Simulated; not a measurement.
# Ba2WNiO6, PBE: a self-consistent calculation at fixed positions

Program: an electronic-structure code (development build), plane waves with its own PAW datasets. The cell is strained, with displaced atoms. It was generated, and needn't be a real material.

## Input

Lengths are in Å, energies in eV and positions fractional. Keys for the starting density, mixing and convergence are left out.

```yaml
crystal:
  lattice:
    - [-0.068658, 4.065938, 3.957647]
    - [3.982345, 0.050691, 3.838298]
    - [3.975928, 3.940173, 0.057108]
  atoms:
    - { symbol: Ba, position: [0.248285, 0.265538, 0.243336] }
    - { symbol: Ba, position: [0.748579, 0.748639, 0.752172] }
    - { symbol: W, position: [0.981327, 0.008409, 0.010798] }
    - { symbol: Ni, position: [0.482604, 0.508252, 0.529026] }
    - { symbol: O, position: [0.746657, 0.2491, 0.25418] }
    - { symbol: O, position: [0.248498, 0.768304, 0.220463] }
    - { symbol: O, position: [0.236, 0.761785, 0.769213] }
    - { symbol: O, position: [0.746417, 0.251549, 0.760939] }
    - { symbol: O, position: [0.22558, 0.248639, 0.75267] }
    - { symbol: O, position: [0.724691, 0.743078, 0.270146] }
kpoints:
  mp_grid: { grid: [4, 4, 4], shift: [0.0, 0.0, 0.5] }
magnetization:
  spin_polarized: false
scf:
  occupations: { method: fermi_dirac, width: 0.0104 }
  lower_state_search: "off"
hamiltonian:
  pseudopotentials: { kind: paw }
  xc: pbe
basis:
  ecutwfc: 420
```

## Result

- Free energy: -31534.6665 eV per cell, -3153.4667 eV per atom (its zero depends on the PAW datasets)
- Energy extrapolated to zero smearing: -31534.6657 eV per cell
- Valence electrons: 88
- k-points at the start of the run: 32
- Spin: not polarised

Electrons near each atom are the smooth valence density's integral over a sphere (radii in Å: Ba 1.40, W 1.40, Ni 1.38, O 0.95). The spheres may overlap, only waves up to 11 Å⁻¹ are summed, and the values aren't ionic charges.

| Atom | Electrons |
|---|---|
| Ba 1 | 7.48 |
| Ba 2 | 7.46 |
| W 3 | 13.47 |
| Ni 4 | 18.12 |
| O 5 | 5.73 |
| O 6 | 5.74 |
| O 7 | 5.75 |
| O 8 | 5.76 |
| O 9 | 5.78 |
| O 10 | 5.73 |

Long-wave Fourier components of the smooth valence density, as its integral over the cell times exp(-iG·r), in electrons:

| h k l | d, Å | Re | Im |
|---|---|---|---|
| 1 0 0 | 4.685 | -5.21 | -0.52 |
| 1 1 1 | 4.579 | -3.46 | 1.94 |
| 0 1 0 | 4.497 | -5.42 | 0.28 |
| 0 0 1 | 4.489 | -3.76 | 2.22 |
| 0 1 1 | 4.013 | 23.6 | -3.70 |
| 1 0 1 | 3.974 | 24.0 | -0.98 |
| 1 1 0 | 3.866 | 24.1 | -0.33 |
| 1 -1 0 | 2.850 | 17.1 | 3.28 |
| 2 1 1 | 2.835 | 17.6 | -2.04 |
| 1 0 -1 | 2.805 | 16.7 | 1.55 |
| 1 1 2 | 2.798 | 16.6 | -3.64 |
| 1 2 1 | 2.763 | 16.7 | -3.89 |
| 0 1 -1 | 2.711 | 16.5 | 1.95 |
| 1 -1 -1 | 2.442 | -8.00 | -3.01 |

This state isn't known to be the ground state.
